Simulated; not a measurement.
# As7PtPr4Ag4, PBE: a self-consistent calculation at fixed positions

Program: an electronic-structure code (development build), plane waves with its own PAW datasets. The cell is a crystal's, with a point defect. It was generated, and needn't be a real material.

## Input

Lengths are in Å, energies in eV and positions fractional. Keys for the starting density, mixing and convergence are left out.

```yaml
crystal:
  lattice:
    - [20.877286, -0.121778, 0.065505]
    - [-0.023211, 3.995637, -0.005274]
    - [0.012677, -0.005355, 4.058684]
  atoms:
    - { symbol: As, position: [0.006734, 0.27578, 0.224032] }
    - { symbol: As, position: [0.491738, 0.726739, 0.731636] }
    - { symbol: As, position: [0.501813, 0.184756, 0.266661] }
    - { symbol: Pt, position: [0.004485, 0.778697, 0.813165] }
    - { symbol: Pr, position: [0.118097, 0.236022, 0.719379] }
    - { symbol: Pr, position: [0.379462, 0.740184, 0.23972] }
    - { symbol: Pr, position: [0.623221, 0.218124, 0.758815] }
    - { symbol: Pr, position: [0.876951, 0.722071, 0.310888] }
    - { symbol: Ag, position: [0.241586, 0.186362, 0.246411] }
    - { symbol: Ag, position: [0.254311, 0.765906, 0.746115] }
    - { symbol: Ag, position: [0.74253, 0.216854, 0.275283] }
    - { symbol: Ag, position: [0.744733, 0.731553, 0.783876] }
    - { symbol: As, position: [0.337606, 0.258461, 0.717402] }
    - { symbol: As, position: [0.160692, 0.809697, 0.204391] }
    - { symbol: As, position: [0.839561, 0.264985, 0.81663] }
    - { symbol: As, position: [0.655901, 0.732753, 0.342538] }
kpoints:
  mp_grid: { grid: [1, 5, 5], shift: [0.0, 0.5, 0.0] }
magnetization:
  spin_polarized: false
scf:
  occupations: { method: fermi_dirac }
  lower_state_search: "off"
hamiltonian:
  pseudopotentials: { kind: paw }
  xc: pbe
basis:
  ecutwfc: 420
```

## Result

- Free energy: -104624.3591 eV per cell, -6539.0224 eV per atom (its zero depends on the PAW datasets)
- Energy extrapolated to zero smearing: -104623.4758 eV per cell
- Valence electrons: 251
- k-points at the start of the run: 13
- Spin: not polarised

Electrons near each atom are the smooth valence density's integral over a sphere (radii in Å: As 1.40, Pt 1.40, Pr 1.40, Ag 1.40). The spheres may overlap, only waves up to 11 Å⁻¹ are summed, and the values aren't ionic charges.

| Atom | Electrons |
|---|---|
| As 1 | 13.98 |
| As 2 | 13.92 |
| As 3 | 13.91 |
| Pt 4 | 16.87 |
| Pr 5 | 10.50 |
| Pr 6 | 10.46 |
| Pr 7 | 10.53 |
| Pr 8 | 10.43 |
| Ag 9 | 18.36 |
| Ag 10 | 18.25 |
| Ag 11 | 18.19 |
| Ag 12 | 18.20 |
| As 13 | 14.20 |
| As 14 | 14.40 |
| As 15 | 14.17 |
| As 16 | 14.31 |

Long-wave Fourier components of the smooth valence density, as its integral over the cell times exp(-iG·r), in electrons:

| h k l | d, Å | Re | Im |
|---|---|---|---|
| 1 0 0 | 20.876 | 1.85 | -1.63 |
| 2 0 0 | 10.438 | -34.7 | -5.34 |
| 3 0 0 | 6.959 | 5.68 | -4.12 |
| 4 0 0 | 5.219 | 47.0 | 3.21 |
| 5 0 0 | 4.175 | -1.57 | -9.08 |
| 0 0 1 | 4.059 | 1.01 | 2.26 |
| 0 1 0 | 3.995 | 13.9 | 2.96 |
| 1 0 1 | 3.989 | 14.6 | -3.00 |
| 1 0 -1 | 3.979 | 15.6 | -2.07 |
| 1 -1 0 | 3.933 | -1.80 | -9.42 |
| 1 1 0 | 3.916 | 0.32 | -12.3 |
| 2 0 1 | 3.791 | -10.6 | 2.87 |
| 2 0 -1 | 3.775 | 17.6 | 3.57 |
| 2 -1 0 | 3.746 | -13.2 | -10.8 |

This state isn't known to be the ground state.
